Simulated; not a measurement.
# K2Sc2S4, a composed functional: a self-consistent calculation at fixed positions

Program: an electronic-structure code (development build), plane waves with its own PAW datasets. The cell is a slab in vacuum. It was generated, and needn't be a real material.

## Input

Lengths are in Å, energies in eV and positions fractional. Keys for the starting density, mixing and convergence are left out.

```yaml
crystal:
  lattice:
    - [3.756666, 0.0, 0.0]
    - [1.926614, -7.383913, 0.0]
    - [0.0, 0.0, 23.65818309]
  atoms:
    - { symbol: K, position: [0.100745, 0.009998, 0.35928372] }
    - { symbol: K, position: [0.459535, 0.089907, 0.51214013] }
    - { symbol: Sc, position: [0.837237, 0.561209, 0.43724506] }
    - { symbol: Sc, position: [0.295959, 0.63532, 0.59826989] }
    - { symbol: S, position: [0.110945, 0.786171, 0.48036352] }
    - { symbol: S, position: [0.754365, 0.818102, 0.64071628] }
    - { symbol: S, position: [0.391976, 0.35577, 0.40219621] }
    - { symbol: S, position: [0.892289, 0.392761, 0.55103925] }
kpoints:
  mp_grid: { grid: [5, 3, 1], shift: [0.5, 0.5, 0.0] }
magnetization:
  spin_polarized: false
scf:
  occupations: { method: cold, width: 0.0167 }
  lower_state_search: "off"
hamiltonian:
  pseudopotentials: { kind: paw }
  xc: { exchange: { rpbe: 0.26, slater: 0.74 }, correlation: lyp }
efield:
  axis: 3
  dipole_correction: true
  amplitude: -0.236
basis:
  ecutwfc: 420
```

## Result

- Free energy: -10642.2294 eV per cell, -1330.2787 eV per atom (its zero depends on the PAW datasets)
- Energy extrapolated to zero smearing: -10642.2294 eV per cell
- Valence electrons: 64
- k-points at the start of the run: 8
- Spin: not polarised

Electrons near each atom are the smooth valence density's integral over a sphere (radii in Å: K 1.40, Sc 1.40, S 1.32). The spheres may overlap, only waves up to 11 Å⁻¹ are summed, and the values aren't ionic charges.

| Atom | Electrons |
|---|---|
| K 1 | 7.80 |
| K 2 | 7.87 |
| Sc 3 | 9.50 |
| Sc 4 | 9.38 |
| S 5 | 5.26 |
| S 6 | 5.22 |
| S 7 | 5.27 |
| S 8 | 5.17 |

Long-wave Fourier components of the smooth valence density, as its integral over the cell times exp(-iG·r), in electrons:

| h k l | d, Å | Re | Im |
|---|---|---|---|
| 0 0 1 | 23.658 | -53.5 | -1.59 |
| 0 0 2 | 11.829 | 28.7 | 2.32 |
| 0 0 3 | 7.886 | -3.77 | -1.95 |
| 0 1 0 | 7.384 | -5.01 | 8.57 |
| 0 1 1 | 7.049 | -1.52 | -9.54 |
| 0 1 -1 | 7.049 | 13.3 | -2.90 |
| 0 1 2 | 6.264 | 2.54 | 4.31 |
| 0 1 -2 | 6.264 | -16.0 | -2.62 |
| 0 0 4 | 5.915 | -9.53 | 1.10 |
| 0 1 3 | 5.390 | -0.21 | 4.28 |
| 0 1 -3 | 5.390 | 8.11 | 3.78 |
| 0 0 5 | 4.732 | 9.47 | -0.83 |
| 0 1 4 | 4.616 | -0.81 | -11.4 |
| 0 1 -4 | 4.616 | 8.36 | -0.29 |

This state isn't known to be the ground state.
